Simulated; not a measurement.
# F6AgSn, CAM-B3LYP: a self-consistent calculation at fixed positions

Program: an electronic-structure code (development build), plane waves with its own PAW datasets. The cell is strained, with displaced atoms. It was generated, and needn't be a real material.

## Input

Lengths are in Å, energies in eV and positions fractional. Keys for the starting density, mixing and convergence are left out.

```yaml
crystal:
  lattice:
    - [5.135533, -0.040918, 0.05157]
    - [-2.531977, 4.582866, -0.119731]
    - [0.138218, -2.822856, 5.339272]
  atoms:
    - { symbol: F, position: [0.244442, 0.865664, 0.739022] }
    - { symbol: F, position: [0.735128, 0.148556, 0.259717] }
    - { symbol: F, position: [0.581109, 0.459819, 0.741418] }
    - { symbol: F, position: [0.449511, 0.552716, 0.270208] }
    - { symbol: F, position: [0.866862, 0.141918, 0.754848] }
    - { symbol: F, position: [0.126023, 0.852919, 0.263754] }
    - { symbol: Ag, position: [0.004324, 0.03073, 0.027602] }
    - { symbol: Sn, position: [0.491825, 0.995998, 0.477494] }
kpoints:
  mp_grid: { grid: [3, 3, 2], shift: [0, 0, 0] }
magnetization:
  spin_polarized: false
scf:
  occupations: { method: fermi_dirac }
hamiltonian:
  pseudopotentials: { kind: paw }
  xc: cam_b3lyp
basis:
  ecutwfc: 420
```

## Result

The hybrid ran on the mesh above. Its free energy and density were then corrected to a 4×5×4 mesh, by adding the change that a BLYP run showed between the two meshes.

- Free energy: -18514.5704 eV per cell, -2314.3213 eV per atom (its zero depends on the PAW datasets)
- Valence electrons: 75
- k-points at the start of the run: 10
- Spin: not polarised

Electrons near each atom are the smooth valence density's integral over a sphere (radii in Å: F 0.96, Ag 1.40, Sn 1.40). The spheres may overlap, only waves up to 11 Å⁻¹ are summed, and the values aren't ionic charges.

| Atom | Electrons |
|---|---|
| F 1 | 6.67 |
| F 2 | 6.77 |
| F 3 | 6.70 |
| F 4 | 6.73 |
| F 5 | 6.66 |
| F 6 | 6.75 |
| Ag 7 | 17.73 |
| Sn 8 | 12.52 |

Long-wave Fourier components of the smooth valence density, as its integral over the cell times exp(-iG·r), in electrons:

| h k l | d, Å | Re | Im |
|---|---|---|---|
| 0 0 1 | 5.278 | 2.69 | -4.10 |
| 0 1 -1 | 4.360 | 1.71 | -0.37 |
| 1 0 0 | 4.355 | 1.83 | 0.36 |
| 1 -1 0 | 4.279 | 2.72 | 0.56 |
| 0 1 0 | 3.990 | 27.3 | -2.30 |
| 1 -1 1 | 3.938 | 26.8 | 2.35 |
| 1 0 -1 | 3.819 | 25.8 | 0.87 |
| 1 0 1 | 3.033 | 19.4 | 0.54 |
| 0 1 -2 | 2.959 | 16.7 | -0.15 |
| 1 -1 -1 | 2.929 | 16.3 | 3.44 |
| 0 0 2 | 2.639 | -12.6 | -0.03 |
| 0 1 1 | 2.628 | 6.83 | -5.59 |
| 1 -2 1 | 2.618 | 3.85 | 3.63 |
| 1 -1 2 | 2.616 | 4.80 | -2.55 |

This state isn't known to be the ground state.
